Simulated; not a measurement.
# Ba2As4, r2SCAN: a self-consistent calculation at fixed positions

Program: an electronic-structure code (development build), plane waves with its own PAW datasets. The cell is a known structure type with other elements put in, at an estimated volume. It was generated, and needn't be a real material.

## Input

Lengths are in Å, energies in eV and positions fractional. Keys for the starting density, mixing and convergence are left out.

```yaml
crystal:
  lattice:
    - [4.871038, 0.0, 0.0]
    - [0.0, 4.099426, 0.0]
    - [-1.777578, 0.0, 8.694349]
  atoms:
    - { symbol: Ba, position: [0.41978, 0.25, 0.2847] }
    - { symbol: Ba, position: [0.58022, 0.75, 0.7153] }
    - { symbol: As, position: [0.82881, 0.25, 0.02234] }
    - { symbol: As, position: [0.17119, 0.75, 0.97766] }
    - { symbol: As, position: [0.0391, 0.25, 0.6047] }
    - { symbol: As, position: [0.9609, 0.75, 0.3953] }
kpoints:
  mp_grid: { grid: [4, 5, 2], shift: [0.5, 0.5, 0.5] }
magnetization:
  spin_polarized: false
scf:
  occupations: { method: fermi_dirac, width: 0.0391 }
  lower_state_search: "off"
hamiltonian:
  pseudopotentials: { kind: paw }
  xc: r2scan
basis:
  ecutwfc: 500
```

## Result

- Free energy: -31392.3724 eV per cell, -5232.0621 eV per atom (its zero depends on the PAW datasets)
- Energy extrapolated to zero smearing: -31392.3723 eV per cell
- Valence electrons: 80
- k-points at the start of the run: 12
- Spin: not polarised

Electrons near each atom are the smooth valence density's integral over a sphere (radii in Å: Ba 1.40, As 1.40). The spheres may overlap, only waves up to 11 Å⁻¹ are summed, and the values aren't ionic charges.

| Atom | Electrons |
|---|---|
| Ba 1 | 7.40 |
| Ba 2 | 7.40 |
| As 3 | 13.88 |
| As 4 | 13.88 |
| As 5 | 13.93 |
| As 6 | 13.93 |

Long-wave Fourier components of the smooth valence density, as the integral over the cell of the density times exp(-iG·r), in electrons:

| h k l | d, Å | Re | Im |
|---|---|---|---|
| 0 0 1 | 8.694 | 1.97 | 0.00 |
| 1 0 0 | 4.772 | 25.6 | 0.00 |
| 1 0 -1 | 4.589 | -6.18 | 0.00 |
| 0 0 2 | 4.347 | 19.1 | 0.00 |
| 1 0 1 | 3.869 | -3.41 | 0.00 |
| 0 1 1 | 3.708 | 1.60 | 0.00 |
| 0 1 -1 | 3.708 | -1.60 | 0.00 |
| 1 0 -2 | 3.592 | 20.8 | 0.00 |
| 1 1 0 | 3.110 | 9.73 | 0.00 |
| 1 -1 0 | 3.110 | -9.73 | 0.00 |
| 1 1 -1 | 3.057 | 5.81 | 0.00 |
| 1 -1 -1 | 3.057 | -5.81 | 0.00 |
| 0 1 2 | 2.982 | -22.3 | 0.00 |
| 0 1 -2 | 2.982 | 22.3 | 0.00 |

This state isn't known to be the ground state.
